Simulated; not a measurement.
# Al2Ni4Gd4, r2SCAN: a self-consistent calculation at fixed positions

Program: an electronic-structure code (development build), plane waves with its own PAW datasets. The cell is disordered. It was generated, and needn't be a real material.

## Input

Lengths are in Å, energies in eV and positions fractional. Keys for the starting density, mixing and convergence are left out.

```yaml
crystal:
  lattice:
    - [5.665539, 0.15064, -0.226813]
    - [-1.492576, 5.786914, 0.536613]
    - [-0.578206, 0.110971, 6.37944]
  atoms:
    - { symbol: Al, position: [0.58657, 0.305835, 0.118414] }
    - { symbol: Al, position: [0.963179, 0.559405, 0.119999] }
    - { symbol: Ni, position: [0.665315, 0.630571, 0.311726] }
    - { symbol: Ni, position: [0.715204, 0.916958, 0.020634] }
    - { symbol: Ni, position: [0.266519, 0.632999, 0.668124] }
    - { symbol: Ni, position: [0.288622, 0.368272, 0.361896] }
    - { symbol: Gd, position: [0.777909, 0.457718, 0.727118] }
    - { symbol: Gd, position: [0.760737, 0.97509, 0.58373] }
    - { symbol: Gd, position: [0.27687, 0.915544, 0.282088] }
    - { symbol: Gd, position: [0.303571, 0.074407, 0.788055] }
kpoints:
  mp_grid: { grid: [4, 3, 3], shift: [0.0, 0.5, 0.0] }
magnetization:
  spin_polarized: false
scf:
  occupations: { method: fermi_dirac }
  lower_state_search: standard
hamiltonian:
  pseudopotentials: { kind: paw }
  xc: r2scan
basis:
  ecutwfc: 500
```

## Result

- Free energy: -61811.7316 eV per cell, -6181.1732 eV per atom (its zero depends on the PAW datasets)
- Energy extrapolated to zero smearing: -61811.4726 eV per cell
- Valence electrons: 150
- k-points at the start of the run: 19
- Spin: not polarised

Electrons near each atom are the smooth valence density's integral over a sphere (radii in Å: Al 1.40, Ni 1.38, Gd 1.40). The spheres may overlap, only waves up to 11 Å⁻¹ are summed, and the values aren't ionic charges.

| Atom | Electrons |
|---|---|
| Al 1 | 2.42 |
| Al 2 | 2.31 |
| Ni 3 | 17.81 |
| Ni 4 | 17.45 |
| Ni 5 | 17.37 |
| Ni 6 | 17.49 |
| Gd 7 | 16.03 |
| Gd 8 | 16.01 |
| Gd 9 | 16.02 |
| Gd 10 | 15.99 |

Long-wave Fourier components of the smooth valence density, as its integral over the cell times exp(-iG·r), in electrons:

| h k l | d, Å | Re | Im |
|---|---|---|---|
| 0 0 1 | 6.319 | -20.8 | 4.21 |
| 0 1 0 | 5.814 | 5.08 | 18.6 |
| 1 0 0 | 5.495 | -21.3 | 0.11 |
| 0 1 1 | 4.515 | 26.4 | 2.75 |
| 1 -1 0 | 4.502 | 12.0 | 5.49 |
| 1 0 -1 | 4.378 | 4.68 | 4.75 |
| 0 1 -1 | 4.076 | 12.2 | -1.96 |
| 1 -1 -1 | 3.990 | -6.53 | 20.8 |
| 1 0 1 | 3.948 | -1.70 | 23.9 |
| 1 1 0 | 3.626 | -15.1 | -1.13 |
| 1 -1 1 | 3.411 | -3.69 | -31.0 |
| 0 0 2 | 3.160 | -30.6 | 3.55 |
| 1 1 -1 | 3.151 | -3.94 | -13.4 |
| 1 1 1 | 3.139 | -16.7 | 6.29 |

This state isn't known to be the ground state.
